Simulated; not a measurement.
# Ba2BiYO6, PBEsol: a self-consistent calculation at fixed positions

Program: an electronic-structure code (development build), plane waves with its own PAW datasets. The cell is strained, with displaced atoms. It was generated, and needn't be a real material.

## Input

Lengths are in Å, energies in eV and positions fractional. Keys for the starting density, mixing and convergence are left out.

```yaml
crystal:
  lattice:
    - [-0.001488, 4.235224, 4.269664]
    - [4.248681, 0.00783, 4.260346]
    - [4.234245, 4.211469, 0.022266]
  atoms:
    - { symbol: Ba, position: [0.259684, 0.237643, 0.221873] }
    - { symbol: Ba, position: [0.753076, 0.760803, 0.745129] }
    - { symbol: Bi, position: [0.986869, 0.025809, 0.997759] }
    - { symbol: "Y", position: [0.519402, 0.491546, 0.475518] }
    - { symbol: O, position: [0.761379, 0.25792, 0.252551] }
    - { symbol: O, position: [0.249415, 0.777138, 0.236959] }
    - { symbol: O, position: [0.24585, 0.754855, 0.711687] }
    - { symbol: O, position: [0.737334, 0.230712, 0.774708] }
    - { symbol: O, position: [0.234438, 0.228471, 0.782914] }
    - { symbol: O, position: [0.752769, 0.761313, 0.251853] }
kpoints:
  mp_grid: { grid: [4, 4, 4], shift: [0.0, 0.0, 0.0] }
magnetization:
  spin_polarized: false
scf:
  occupations: { method: cold, width: 0.1721 }
  lower_state_search: "off"
hamiltonian:
  pseudopotentials: { kind: paw }
  xc: pbesol
basis:
  ecutwfc: 420
```

## Result

- Free energy: -31135.6716 eV per cell, -3113.5672 eV per atom (its zero depends on the PAW datasets)
- Energy extrapolated to zero smearing: -31135.6716 eV per cell
- Valence electrons: 82
- k-points at the start of the run: 36
- Spin: not polarised

Electrons near each atom are the smooth valence density's integral over a sphere (radii in Å: Ba 1.40, Bi 1.40, Y 1.40, O 0.95). The spheres may overlap, only waves up to 11 Å⁻¹ are summed, and the values aren't ionic charges.

| Atom | Electrons |
|---|---|
| Ba 1 | 7.38 |
| Ba 2 | 7.36 |
| Bi 3 | 13.41 |
| Y 4 | 9.58 |
| O 5 | 5.78 |
| O 6 | 5.67 |
| O 7 | 5.61 |
| O 8 | 5.71 |
| O 9 | 5.73 |
| O 10 | 5.66 |

Long-wave Fourier components of the smooth valence density, as the integral over the cell of the density times exp(-iG·r), in electrons:

| h k l | d, Å | Re | Im |
|---|---|---|---|
| 1 0 0 | 4.907 | 3.77 | 1.78 |
| 1 1 1 | 4.905 | -0.43 | -1.53 |
| 0 1 0 | 4.893 | 6.69 | -2.08 |
| 0 0 1 | 4.871 | 5.22 | -1.26 |
| 1 1 0 | 4.254 | 17.0 | -2.18 |
| 0 1 1 | 4.242 | 17.0 | -3.48 |
| 1 0 1 | 4.219 | 16.8 | 0.66 |
| 1 2 1 | 3.008 | 10.6 | -0.94 |
| 2 1 1 | 3.007 | 10.7 | 0.14 |
| 1 0 -1 | 2.999 | 10.7 | -1.33 |
| 1 -1 0 | 2.997 | 10.5 | -0.04 |
| 1 1 2 | 2.986 | 10.8 | -0.19 |
| 0 1 -1 | 2.985 | 11.0 | -5.28 |
| 2 2 1 | 2.569 | -2.84 | -1.04 |

This state isn't known to be the ground state.
